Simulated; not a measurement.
# NaOCNCr, PBEsol: a self-consistent calculation at fixed positions

Program: an electronic-structure code (development build), plane waves with its own PAW datasets. The cell is a crystal's, with a point defect. It was generated, and needn't be a real material.

## Input

Lengths are in Å, energies in eV and positions fractional. Keys for the starting density, mixing and convergence are left out.

```yaml
crystal:
  lattice:
    - [1.264725, -3.64369, -0.045211]
    - [-0.012057, 1.997599, -3.299799]
    - [4.663503, 3.668923, 0.082581]
  atoms:
    - { symbol: Na, position: [0.482039, 0.490556, 0.490768] }
    - { symbol: O, position: [0.924917, 0.090939, 0.750026] }
    - { symbol: C, position: [0.99534, 0.993897, 0.982866] }
    - { symbol: "N", position: [0.088357, 0.96151, 0.216114] }
    - { symbol: Cr, position: [0.709825, 0.366641, 0.058176] }
kpoints:
  mp_grid: { grid: [5, 5, 3], shift: [0.5, 0.0, 0.0] }
magnetization:
  spin_polarized: false
scf:
  occupations: { method: gaussian, width: 0.0479 }
  lower_state_search: "off"
hamiltonian:
  pseudopotentials: { kind: paw }
  xc: pbesol
basis:
  ecutwfc: 420
```

## Result

- Free energy: -6006.2014 eV per cell, -1201.2403 eV per atom (its zero depends on the PAW datasets)
- Energy extrapolated to zero smearing: -6006.1956 eV per cell
- Valence electrons: 38
- k-points at the start of the run: 38
- Spin: not polarised

Electrons near each atom are the smooth valence density's integral over a sphere (radii in Å: Na 1.40, O 0.95, C 1.06, N 1.02, Cr 1.40). The spheres may overlap, only waves up to 11 Å⁻¹ are summed, and the values aren't ionic charges.

| Atom | Electrons |
|---|---|
| Na 1 | 8.25 |
| O 2 | 5.83 |
| C 3 | 5.12 |
| N 4 | 5.09 |
| Cr 5 | 13.16 |

Long-wave Fourier components of the smooth valence density, as its integral over the cell times exp(-iG·r), in electrons:

| h k l | d, Å | Re | Im |
|---|---|---|---|
| 0 0 1 | 5.518 | 7.59 | -3.38 |
| 0 1 0 | 3.328 | -3.77 | -9.32 |
| 1 0 0 | 3.304 | 0.30 | 9.14 |
| 1 -1 -1 | 3.250 | 0.35 | -10.3 |
| 1 0 -1 | 3.149 | 7.90 | 6.57 |
| 0 1 1 | 3.108 | 4.23 | -2.44 |
| 1 -1 0 | 3.086 | 8.29 | -6.24 |
| 0 0 2 | 2.759 | 7.83 | -6.10 |
| 0 1 -1 | 2.647 | 2.76 | -8.44 |
| 1 0 1 | 2.599 | 6.12 | 10.5 |
| 1 -1 -2 | 2.582 | 6.21 | -9.85 |
| 1 0 -2 | 2.385 | -15.8 | 4.71 |
| 1 -1 1 | 2.350 | -15.3 | -5.47 |
| 0 1 2 | 2.341 | -17.2 | -1.05 |

This state isn't known to be the ground state.
